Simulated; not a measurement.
# La2Cs2CdSe6, PBE: a self-consistent calculation at fixed positions

Program: an electronic-structure code (development build), plane waves with its own PAW datasets. The cell is a crystal's, with a point defect. It was generated, and needn't be a real material.

## Input

Lengths are in Å, energies in eV and positions fractional. Keys for the starting density, mixing and convergence are left out.

```yaml
crystal:
  lattice:
    - [4.275585, -0.091536, -0.077662]
    - [2.305762, -8.396374, 0.059636]
    - [0.202324, 0.139794, -11.175256]
  atoms:
    - { symbol: La, position: [0.977201, 0.997784, 0.989026] }
    - { symbol: La, position: [0.991121, 0.997001, 0.508445] }
    - { symbol: Cs, position: [0.74396, 0.520137, 0.757927] }
    - { symbol: Cs, position: [0.245007, 0.476759, 0.248914] }
    - { symbol: Cd, position: [0.410943, 0.083151, 0.741444] }
    - { symbol: Se, position: [0.373093, 0.252826, 0.941149] }
    - { symbol: Se, position: [0.62786, 0.750269, 0.442558] }
    - { symbol: Se, position: [0.625209, 0.754871, 0.057242] }
    - { symbol: Se, position: [0.365484, 0.244316, 0.552832] }
    - { symbol: Se, position: [0.074298, 0.891193, 0.73766] }
    - { symbol: Se, position: [0.90872, 0.132912, 0.247985] }
kpoints:
  mp_grid: { grid: [5, 2, 2], shift: [0.5, 0.5, 0.0] }
magnetization:
  spin_polarized: false
scf:
  occupations: { method: fermi_dirac }
  lower_state_search: "off"
hamiltonian:
  pseudopotentials: { kind: paw }
  xc: pbe
basis:
  ecutwfc: 420
```

## Result

- Free energy: -64923.5552 eV per cell, -5902.1414 eV per atom (its zero depends on the PAW datasets)
- Energy extrapolated to zero smearing: -64923.3635 eV per cell
- Valence electrons: 156
- k-points at the start of the run: 10
- Spin: not polarised

Electrons near each atom are the smooth valence density's integral over a sphere (radii in Å: La 1.40, Cs 1.40, Cd 1.40, Se 1.40). The spheres may overlap, only waves up to 11 Å⁻¹ are summed, and the values aren't ionic charges.

| Atom | Electrons |
|---|---|
| La 1 | 8.16 |
| La 2 | 8.22 |
| Cs 3 | 6.69 |
| Cs 4 | 6.68 |
| Cd 5 | 18.91 |
| Se 6 | 15.01 |
| Se 7 | 14.90 |
| Se 8 | 14.89 |
| Se 9 | 15.06 |
| Se 10 | 15.20 |
| Se 11 | 14.83 |

Long-wave Fourier components of the smooth valence density, as its integral over the cell times exp(-iG·r), in electrons:

| h k l | d, Å | Re | Im |
|---|---|---|---|
| 0 0 1 | 11.167 | -1.79 | 20.0 |
| 0 1 0 | 8.343 | 42.7 | -10.8 |
| 0 1 -1 | 6.767 | -9.93 | -18.4 |
| 0 1 1 | 6.604 | 5.20 | 17.9 |
| 0 0 2 | 5.584 | 0.53 | -2.82 |
| 0 1 -2 | 4.696 | -9.69 | 14.3 |
| 0 1 2 | 4.587 | -8.21 | 5.48 |
| 1 1 0 | 4.180 | -17.8 | -0.20 |
| 0 2 0 | 4.171 | -20.9 | -13.0 |
| 1 0 0 | 4.096 | -14.8 | -6.45 |
| 1 1 1 | 3.954 | -7.67 | -13.3 |
| 0 2 -1 | 3.941 | 8.36 | -11.1 |
| 1 0 1 | 3.898 | 23.7 | -9.73 |
| 1 1 -1 | 3.877 | 9.23 | 15.1 |

This state isn't known to be the ground state.
